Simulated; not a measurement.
# O7K4As4, PBE: a self-consistent calculation at fixed positions

Program: an electronic-structure code (development build), plane waves with its own PAW datasets. The cell is a crystal's, with a point defect. It was generated, and needn't be a real material.

## Input

Lengths are in Å, energies in eV and positions fractional. Keys for the starting density, mixing and convergence are left out.

```yaml
crystal:
  lattice:
    - [7.035214, -0.078567, -0.089586]
    - [-0.082183, 7.383019, -0.057698]
    - [-0.067547, -0.041589, 5.317928]
  atoms:
    - { symbol: O, position: [0.279854, 0.055079, 0.259725] }
    - { symbol: O, position: [0.720422, 0.939766, 0.744156] }
    - { symbol: O, position: [0.284277, 0.423158, 0.760587] }
    - { symbol: O, position: [0.7169, 0.546076, 0.254792] }
    - { symbol: K, position: [0.349088, 0.40359, 0.252123] }
    - { symbol: K, position: [0.644238, 0.594366, 0.740975] }
    - { symbol: K, position: [0.371331, 0.096217, 0.755282] }
    - { symbol: K, position: [0.623408, 0.904048, 0.246727] }
    - { symbol: O, position: [0.269183, 0.766591, 0.012826] }
    - { symbol: O, position: [0.750471, 0.24731, 0.029973] }
    - { symbol: O, position: [0.262855, 0.75284, 0.515171] }
    - { symbol: As, position: [0.145175, 0.876652, 0.24557] }
    - { symbol: As, position: [0.860907, 0.126198, 0.752698] }
    - { symbol: As, position: [0.149406, 0.624911, 0.752309] }
    - { symbol: As, position: [0.875643, 0.363598, 0.267629] }
kpoints:
  mp_grid: { grid: [3, 3, 4], shift: [0.5, 0.0, 0.0] }
magnetization:
  spin_polarized: false
scf:
  occupations: { method: fermi_dirac }
  lower_state_search: "off"
hamiltonian:
  pseudopotentials: { kind: paw }
  xc: pbe
basis:
  ecutwfc: 420
```

## Result

- Free energy: -29550.3661 eV per cell, -1970.0244 eV per atom (its zero depends on the PAW datasets)
- Energy extrapolated to zero smearing: -29550.3640 eV per cell
- Valence electrons: 138
- k-points at the start of the run: 19
- Spin: not polarised

Electrons near each atom are the smooth valence density's integral over a sphere (radii in Å: O 0.95, K 1.40, As 1.40). The spheres may overlap, only waves up to 11 Å⁻¹ are summed, and the values aren't ionic charges.

| Atom | Electrons |
|---|---|
| O 1 | 5.87 |
| O 2 | 5.76 |
| O 3 | 5.68 |
| O 4 | 5.67 |
| K 5 | 7.89 |
| K 6 | 7.87 |
| K 7 | 7.89 |
| K 8 | 7.87 |
| O 9 | 5.81 |
| O 10 | 5.79 |
| O 11 | 5.78 |
| As 12 | 15.80 |
| As 13 | 14.82 |
| As 14 | 15.01 |
| As 15 | 14.92 |

Long-wave Fourier components of the smooth valence density, as its integral over the cell times exp(-iG·r), in electrons:

| h k l | d, Å | Re | Im |
|---|---|---|---|
| 0 1 0 | 7.381 | 1.61 | 3.84 |
| 1 0 0 | 7.032 | 8.80 | -7.69 |
| 0 0 1 | 5.316 | 4.26 | -0.90 |
| 1 -1 0 | 5.150 | -25.0 | 3.03 |
| 1 1 0 | 5.035 | 23.0 | -3.09 |
| 0 1 -1 | 4.347 | 3.00 | -3.82 |
| 1 0 -1 | 4.294 | 0.06 | 4.32 |
| 0 1 1 | 4.281 | 0.40 | -4.76 |
| 1 0 1 | 4.189 | -1.37 | 2.15 |
| 1 -1 -1 | 3.713 | 21.6 | -2.25 |
| 1 1 -1 | 3.710 | 33.8 | 2.24 |
| 0 2 0 | 3.691 | 6.81 | 2.64 |
| 1 -1 1 | 3.685 | -29.8 | 2.43 |
| 1 1 1 | 3.603 | -23.6 | 1.22 |

This state isn't known to be the ground state.
